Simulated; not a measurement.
# Na2Au2O4, PBE: a self-consistent calculation at fixed positions

Program: an electronic-structure code (development build), plane waves with its own PAW datasets. The cell matches entry 8101055 of the Crystallography Open Database, at 0.980 times its volume per atom.

## Input

Lengths are in Å, energies in eV and positions fractional. Keys for the starting density, mixing and convergence are left out.

```yaml
crystal:
  lattice:
    - [3.869998, 0.0, 0.0]
    - [1.934999, -5.649128, 0.0]
    - [0.0, 0.0, -5.647638]
  atoms:
    - { symbol: Na, position: [0.312, 0.376, 0.75] }
    - { symbol: Na, position: [0.688, 0.624, 0.25] }
    - { symbol: Au, position: [0.984, 0.032, 0.75] }
    - { symbol: Au, position: [0.016, 0.968, 0.25] }
    - { symbol: O, position: [0.118, 0.764, 0.0] }
    - { symbol: O, position: [0.882, 0.236, 0.5] }
    - { symbol: O, position: [0.882, 0.236, 0.0] }
    - { symbol: O, position: [0.118, 0.764, 0.5] }
kpoints:
  mp_grid: { grid: [5, 3, 3], shift: [0.5, 0.0, 0.5] }
magnetization:
  spin_polarized: false
scf:
  occupations: { method: fermi_dirac }
  lower_state_search: "off"
hamiltonian:
  pseudopotentials: { kind: paw }
  xc: pbe
basis:
  ecutwfc: 420
```

## Result

- Free energy: -31534.8427 eV per cell, -3941.8553 eV per atom (its zero depends on the PAW datasets)
- Energy extrapolated to zero smearing: -31534.8426 eV per cell
- Valence electrons: 80
- k-points at the start of the run: 16
- Spin: not polarised

Electrons near each atom are the smooth valence density's integral over a sphere (radii in Å: Na 1.40, Au 1.40, O 0.95). The spheres may overlap, only waves up to 11 Å⁻¹ are summed, and the values aren't ionic charges.

| Atom | Electrons |
|---|---|
| Na 1 | 8.33 |
| Na 2 | 8.33 |
| Au 3 | 18.78 |
| Au 4 | 18.78 |
| O 5 | 5.75 |
| O 6 | 5.75 |
| O 7 | 5.75 |
| O 8 | 5.75 |

Long-wave Fourier components of the smooth valence density, as its integral over the cell times exp(-iG·r), in electrons:

| h k l | d, Å | Re | Im |
|---|---|---|---|
| 0 1 0 | 5.649 | 22.3 | 0.00 |
| 0 1 1 | 3.994 | 15.9 | 0.00 |
| 0 1 -1 | 3.994 | -15.9 | 0.00 |
| 1 0 0 | 3.661 | 35.7 | 0.00 |
| 1 1 0 | 3.661 | 35.7 | 0.00 |
| 1 0 1 | 3.072 | 10.1 | 0.00 |
| 1 0 -1 | 3.072 | -10.1 | 0.00 |
| 1 1 1 | 3.072 | -10.1 | 0.00 |
| 1 1 -1 | 3.072 | 10.1 | 0.00 |
| 0 2 0 | 2.825 | 3.37 | 0.00 |
| 0 0 2 | 2.824 | -17.7 | 0.00 |
| 1 2 0 | 2.699 | 21.5 | 0.00 |
| 1 -1 0 | 2.699 | 21.5 | 0.00 |
| 0 2 1 | 2.526 | -4.59 | 0.00 |

This state isn't known to be the ground state.
